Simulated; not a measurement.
# P7SiLa4Ni8, r2SCAN: a self-consistent calculation at fixed positions

Program: an electronic-structure code (development build), plane waves with its own PAW datasets. The cell is a crystal's, with a point defect. It was generated, and needn't be a real material.

## Input

Lengths are in Å, energies in eV and positions fractional. Keys for the starting density, mixing and convergence are left out.

```yaml
crystal:
  lattice:
    - [-1.957556, 2.021128, 4.80279]
    - [6.153113, 2.063176, 4.901966]
    - [1.999603, 5.984732, -4.752577]
  atoms:
    - { symbol: P, position: [0.880541, 0.205534, 0.324407] }
    - { symbol: P, position: [0.372605, 0.711025, 0.304922] }
    - { symbol: Si, position: [0.413101, 0.187805, 0.833118] }
    - { symbol: P, position: [0.87296, 0.69131, 0.809305] }
    - { symbol: P, position: [0.15548, 0.313504, 0.196635] }
    - { symbol: P, position: [0.660521, 0.821493, 0.191155] }
    - { symbol: P, position: [0.612946, 0.318383, 0.677076] }
    - { symbol: P, position: [0.130611, 0.796057, 0.696376] }
    - { symbol: La, position: [0.012133, 0.994894, 0.986627] }
    - { symbol: La, position: [0.502338, 0.473642, 0.009257] }
    - { symbol: La, position: [0.499064, 0.99316, 0.510062] }
    - { symbol: La, position: [0.032141, 0.501585, 0.520067] }
    - { symbol: Ni, position: [0.999674, 0.102277, 0.622935] }
    - { symbol: Ni, position: [0.519444, 0.616899, 0.645049] }
    - { symbol: Ni, position: [0.534695, 0.11774, 0.152368] }
    - { symbol: Ni, position: [0.979395, 0.628019, 0.124641] }
    - { symbol: Ni, position: [0.031857, 0.379505, 0.875085] }
    - { symbol: Ni, position: [0.490036, 0.875826, 0.875772] }
    - { symbol: Ni, position: [0.492272, 0.367836, 0.363657] }
    - { symbol: Ni, position: [0.006492, 0.854671, 0.376419] }
kpoints:
  mp_grid: { grid: [4, 3, 3], shift: [0.5, 0.0, 0.0] }
magnetization:
  spin_polarized: false
scf:
  occupations: { method: fermi_dirac }
  lower_state_search: "off"
hamiltonian:
  pseudopotentials: { kind: paw }
  xc: r2scan
total_charge: -1
basis:
  ecutwfc: 500
```

## Result

- Free energy: -77778.2095 eV per cell, -3888.9105 eV per atom (its zero depends on the PAW datasets)
- Energy extrapolated to zero smearing: -77778.0876 eV per cell
- Valence electrons: 228
- k-points at the start of the run: 18
- Spin: not polarised

Electrons near each atom are the smooth valence density's integral over a sphere (radii in Å: P 1.39, Si 1.40, La 1.40, Ni 1.38). The spheres may overlap, only waves up to 11 Å⁻¹ are summed, and the values aren't ionic charges.

| Atom | Electrons |
|---|---|
| P 1 | 4.91 |
| P 2 | 4.78 |
| Si 3 | 3.76 |
| P 4 | 5.01 |
| P 5 | 5.03 |
| P 6 | 5.19 |
| P 7 | 4.93 |
| P 8 | 5.00 |
| La 9 | 8.35 |
| La 10 | 8.37 |
| La 11 | 8.36 |
| La 12 | 8.37 |
| Ni 13 | 17.89 |
| Ni 14 | 18.00 |
| Ni 15 | 18.11 |
| Ni 16 | 18.00 |
| Ni 17 | 17.93 |
| Ni 18 | 17.95 |
| Ni 19 | 18.17 |
| Ni 20 | 18.11 |

Long-wave Fourier components of the smooth valence density, as its integral over the cell times exp(-iG·r), in electrons:

| h k l | d, Å | Re | Im |
|---|---|---|---|
| 0 1 0 | 7.539 | 0.02 | 3.53 |
| 0 0 1 | 7.360 | -0.38 | -0.54 |
| 0 1 1 | 5.726 | -6.84 | -1.05 |
| 1 1 0 | 5.038 | -1.98 | 9.03 |
| 1 0 -1 | 4.973 | -4.70 | -1.25 |
| 0 1 -1 | 4.902 | 1.23 | 2.04 |
| 1 0 0 | 4.866 | 0.05 | 0.73 |
| 1 1 -1 | 4.814 | -98.9 | -3.97 |
| 0 2 0 | 3.770 | 9.26 | 4.47 |
| 1 2 0 | 3.733 | 11.1 | -4.47 |
| 1 1 1 | 3.712 | 12.6 | 0.36 |
| 1 -1 -1 | 3.704 | 11.5 | -1.34 |
| 0 0 2 | 3.680 | -2.27 | -0.55 |
| 1 0 -2 | 3.638 | -1.01 | -2.71 |

This state isn't known to be the ground state.
